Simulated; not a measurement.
# Pb2Pd2O4, PBE: a self-consistent calculation at fixed positions

Program: an electronic-structure code (development build), plane waves with its own PAW datasets. The cell matches entry 2002191 of the Crystallography Open Database, at 1.029 times its volume per atom.

## Input

Lengths are in Å, energies in eV and positions fractional. Keys for the starting density, mixing and convergence are left out.

```yaml
crystal:
  lattice:
    - [0.0, 0.0, 4.704471]
    - [4.77514, -2.757567, 2.352236]
    - [4.77514, 2.757567, -2.352236]
  atoms:
    - { symbol: Pb, position: [0.0247, 0.75, 0.25] }
    - { symbol: Pb, position: [0.9753, 0.25, 0.75] }
    - { symbol: Pd, position: [0.5, 0.0, 0.5], spin: 1, spin_axis: [0.02854, 0.82829, 0.55957] }
    - { symbol: Pd, position: [0.5, 0.5, 0.0], spin: 1, spin_axis: [-0.60875, 0.7745, 0.17196] }
    - { symbol: O, position: [0.0, 0.354, 0.354] }
    - { symbol: O, position: [0.5, 0.146, 0.146] }
    - { symbol: O, position: [0.0, 0.646, 0.646] }
    - { symbol: O, position: [0.5, 0.854, 0.854] }
kpoints:
  mp_grid: { grid: [5, 4, 4], shift: [0.0, 0.5, 0.5] }
magnetization:
  noncollinear: true
  spin_orbit: false
scf:
  occupations: { method: fermi_dirac }
hamiltonian:
  pseudopotentials: { kind: paw }
  xc: pbe
basis:
  ecutwfc: 420
```

## Result

- Free energy: -40024.6985 eV per cell, -5003.0873 eV per atom (its zero depends on the PAW datasets)
- Energy extrapolated to zero smearing: -40024.6869 eV per cell
- Valence electrons: 88
- k-points at the start of the run: 26
- Spin: spinor wavefunctions, with every site's spin moment under 0.01 μB

Electrons near each atom are the smooth valence density's integral over a sphere (radii in Å: Pb 1.40, Pd 1.40, O 0.95). The spheres may overlap, only waves up to 11 Å⁻¹ are summed, and the values aren't ionic charges.

| Atom | Electrons |
|---|---|
| Pb 1 | 11.96 |
| Pb 2 | 11.96 |
| Pd 3 | 17.41 |
| Pd 4 | 17.41 |
| O 5 | 5.62 |
| O 6 | 5.62 |
| O 7 | 5.62 |
| O 8 | 5.62 |

Long-wave Fourier components of the smooth valence density, as the integral over the cell of the density times exp(-iG·r), in electrons:

| h k l | d, Å | Re | Im |
|---|---|---|---|
| 0 1 1 | 4.775 | -14.4 | 0.00 |
| 1 0 -1 | 4.220 | -9.44 | 0.00 |
| 1 1 0 | 4.220 | -9.44 | 0.00 |
| 1 1 -1 | 3.579 | 8.80 | 0.00 |
| 1 0 0 | 3.579 | -8.80 | 0.00 |
| 1 2 0 | 2.864 | -36.3 | 0.00 |
| 1 0 -2 | 2.864 | -36.3 | 0.00 |
| 1 1 1 | 2.864 | 36.3 | 0.00 |
| 1 -1 -1 | 2.864 | 36.3 | 0.00 |
| 0 1 -1 | 2.758 | -18.6 | 0.00 |
| 1 2 1 | 2.636 | 16.8 | 0.00 |
| 1 -1 -2 | 2.636 | 16.8 | 0.00 |
| 0 0 2 | 2.388 | 3.56 | 0.00 |
| 0 2 0 | 2.388 | 3.56 | 0.00 |

This state isn't known to be the ground state.
